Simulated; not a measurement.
# TiClCo2, PBE: a self-consistent calculation at fixed positions

Program: an electronic-structure code (development build), plane waves with its own PAW datasets. The cell is a known structure type with other elements put in, at an estimated volume. It was generated, and needn't be a real material.

## Input

Lengths are in Å, energies in eV and positions fractional. Keys for the starting density, mixing and convergence are left out.

```yaml
crystal:
  lattice:
    - [1.632092, -2.826864, 0.0]
    - [-1.632092, 0.942285, 6.454972]
    - [-1.632092, -2.826864, 0.0]
  atoms:
    - { symbol: Ti, position: [0.0, 0.0, 0.0] }
    - { symbol: Cl, position: [0.0, 0.5, 0.5] }
    - { symbol: Co, position: [0.548, 0.822, 0.726], spin: 2.65, spin_axis: [0.0, 0.0, 1.0] }
    - { symbol: Co, position: [0.452, 0.178, 0.274], spin: 2.65, spin_axis: [0.232, 0.0, 0.97272] }
kpoints:
  mp_grid: { grid: [7, 3, 6], shift: [0.5, 0.5, 0.5] }
magnetization:
  noncollinear: true
  spin_orbit: false
scf:
  occupations: { method: gaussian, width: 0.0656 }
hamiltonian:
  pseudopotentials: { kind: paw }
  xc: pbe
basis:
  ecutwfc: 420
```

## Result

The moments were held by a constraint that the input above leaves out: spin_locking {"lock_directions": true}.

- Free energy: -13829.1022 eV per cell, -3457.2755 eV per atom (its zero depends on the PAW datasets)
- Energy extrapolated to zero smearing: -13829.0988 eV per cell
- Valence electrons: 53
- k-points at the start of the run: 63
- Spin: spinor wavefunctions, with every site's spin moment under 0.01 μB

Electrons near each atom are the smooth valence density's integral over a sphere (radii in Å: Ti 1.40, Cl 1.28, Co 1.39). The spheres may overlap, only waves up to 11 Å⁻¹ are summed, and the values aren't ionic charges.

| Atom | Electrons |
|---|---|
| Ti 1 | 11.98 |
| Cl 2 | 6.13 |
| Co 3 | 16.86 |
| Co 4 | 16.86 |

Long-wave Fourier components of the smooth valence density, as its integral over the cell times exp(-iG·r), in electrons:

| h k l | d, Å | Re | Im |
|---|---|---|---|
| 0 1 0 | 6.455 | 18.4 | 0.00 |
| 0 2 0 | 3.228 | -4.20 | 0.00 |
| 0 0 1 | 2.797 | 0.11 | 0.00 |
| 1 0 1 | 2.797 | 0.11 | 0.00 |
| 1 -1 0 | 2.797 | 0.11 | 0.00 |
| 0 1 1 | 2.714 | -13.1 | 0.00 |
| 1 0 0 | 2.714 | -13.1 | 0.00 |
| 1 -1 1 | 2.714 | -13.1 | 0.00 |
| 1 1 1 | 2.441 | 26.8 | 0.00 |
| 0 1 -1 | 2.441 | 26.8 | 0.00 |
| 1 -2 0 | 2.441 | 26.8 | 0.00 |
| 0 2 1 | 2.283 | -11.1 | 0.00 |
| 1 1 0 | 2.283 | -11.2 | 0.00 |
| 1 -2 1 | 2.283 | -11.1 | 0.00 |
